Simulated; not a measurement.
# Co3S2Sn2, PBE +U: a self-consistent calculation at fixed positions

Program: an electronic-structure code (development build), plane waves with its own PAW datasets. The cell is strained, with displaced atoms. It was generated, and needn't be a real material.

## Input

Lengths are in Å, energies in eV and positions fractional. Keys for the starting density, mixing and convergence are left out.

```yaml
crystal:
  lattice:
    - [2.753273, 4.742181, -0.035284]
    - [-2.728557, 4.727911, -0.029756]
    - [-0.012754, -3.187365, 4.489373]
  atoms:
    - { symbol: Co, position: [0.941393, 0.987165, 0.494607], spin: 3, spin_axis: [0.28856, -0.16998, 0.94225] }
    - { symbol: Co, position: [0.440006, 0.013253, 0.502571], spin: 3, spin_axis: [0.19114, 0.76294, -0.61757] }
    - { symbol: Co, position: [0.049873, 0.508915, 0.549219], spin: 3, spin_axis: [0.28856, -0.16998, 0.94225] }
    - { symbol: S, position: [0.263156, 0.286138, 0.865702] }
    - { symbol: S, position: [0.74236, 0.731931, 0.132341] }
    - { symbol: Sn, position: [0.49302, 0.504459, 0.452284] }
    - { symbol: Sn, position: [0.030522, 0.985541, 0.067635] }
kpoints:
  mp_grid: { grid: [4, 4, 4], shift: [0.0, 0.5, 0.0] }
magnetization:
  noncollinear: true
  spin_orbit: false
scf:
  occupations: { method: fermi_dirac }
hamiltonian:
  pseudopotentials: { kind: paw }
  xc: pbe
  hubbard:
    projectors: all-electron-ortho-atomic
    sites: [{ species: Co, l: d, u_eff: 3.6 }]
basis:
  ecutwfc: 420
```

## Result

- Free energy: -29224.1543 eV per cell, -4174.8792 eV per atom (its zero depends on the PAW datasets)
- Energy extrapolated to zero smearing: -29224.1142 eV per cell
- Valence electrons: 91
- k-points at the start of the run: 64
- Spin: spinor wavefunctions
- Total spin moment of the cell: about (2.4, 2.0, 3.0) μB

Electrons near each atom are the smooth valence density's integral over a sphere (radii in Å: Co 1.39, S 1.32, Sn 1.40). The spheres may overlap, only waves up to 11 Å⁻¹ are summed, and the values aren't ionic charges. The spin moments are the program's own, under a smooth weight round each atom that overlaps its neighbours', so an atom can show some of a neighbour's spin and they needn't add up to the total.

| Atom | Electrons | Spin moment (x, y, z), μB |
|---|---|---|
| Co 1 | 17.23 | 0.86, 0.72, 1.06 |
| Co 2 | 17.03 | 0.78, 0.65, 0.96 |
| Co 3 | 16.91 | 0.79, 0.66, 0.98 |
| S 4 | 5.61 | 0.01, 0.01, 0.01 |
| S 5 | 5.71 | 0.06, 0.05, 0.07 |
| Sn 6 | 12.31 | -0.03, -0.03, -0.04 |
| Sn 7 | 12.35 | -0.01, -0.01, -0.01 |

Eigenvalues of the Hubbard occupation matrices (spin and orbital together):

- Co 1 3d: 0.19 0.26 0.72 0.84 0.95 0.96 0.96 0.97 0.97 0.98
- Co 2 3d: 0.26 0.28 0.86 0.89 0.90 0.93 0.95 0.96 0.96 0.97
- Co 3 3d: 0.19 0.27 0.87 0.88 0.91 0.94 0.94 0.96 0.96 0.97

Long-wave Fourier components of the smooth valence density, as its integral over the cell times exp(-iG·r), in electrons:

| h k l | d, Å | Re | Im |
|---|---|---|---|
| 1 1 -1 | 4.484 | 11.2 | 4.33 |
| 1 0 0 | 4.469 | 13.2 | -7.18 |
| 0 0 1 | 4.467 | -38.3 | -3.25 |
| 0 1 0 | 4.456 | 13.1 | 2.12 |
| 1 0 -1 | 3.894 | -1.04 | 0.80 |
| 0 1 -1 | 3.876 | -2.81 | 5.92 |
| 1 1 0 | 3.842 | -1.51 | 6.73 |
| 1 1 -2 | 2.753 | 1.32 | -1.61 |
| 2 1 -1 | 2.741 | 12.1 | -21.8 |
| 1 -1 0 | 2.741 | 8.13 | -0.29 |
| 1 2 -1 | 2.729 | 7.20 | -1.43 |
| 0 1 1 | 2.728 | 4.28 | -5.17 |
| 1 0 1 | 2.728 | 6.60 | 4.73 |
| 2 1 -2 | 2.350 | 8.14 | 21.5 |

This state isn't known to be the ground state.
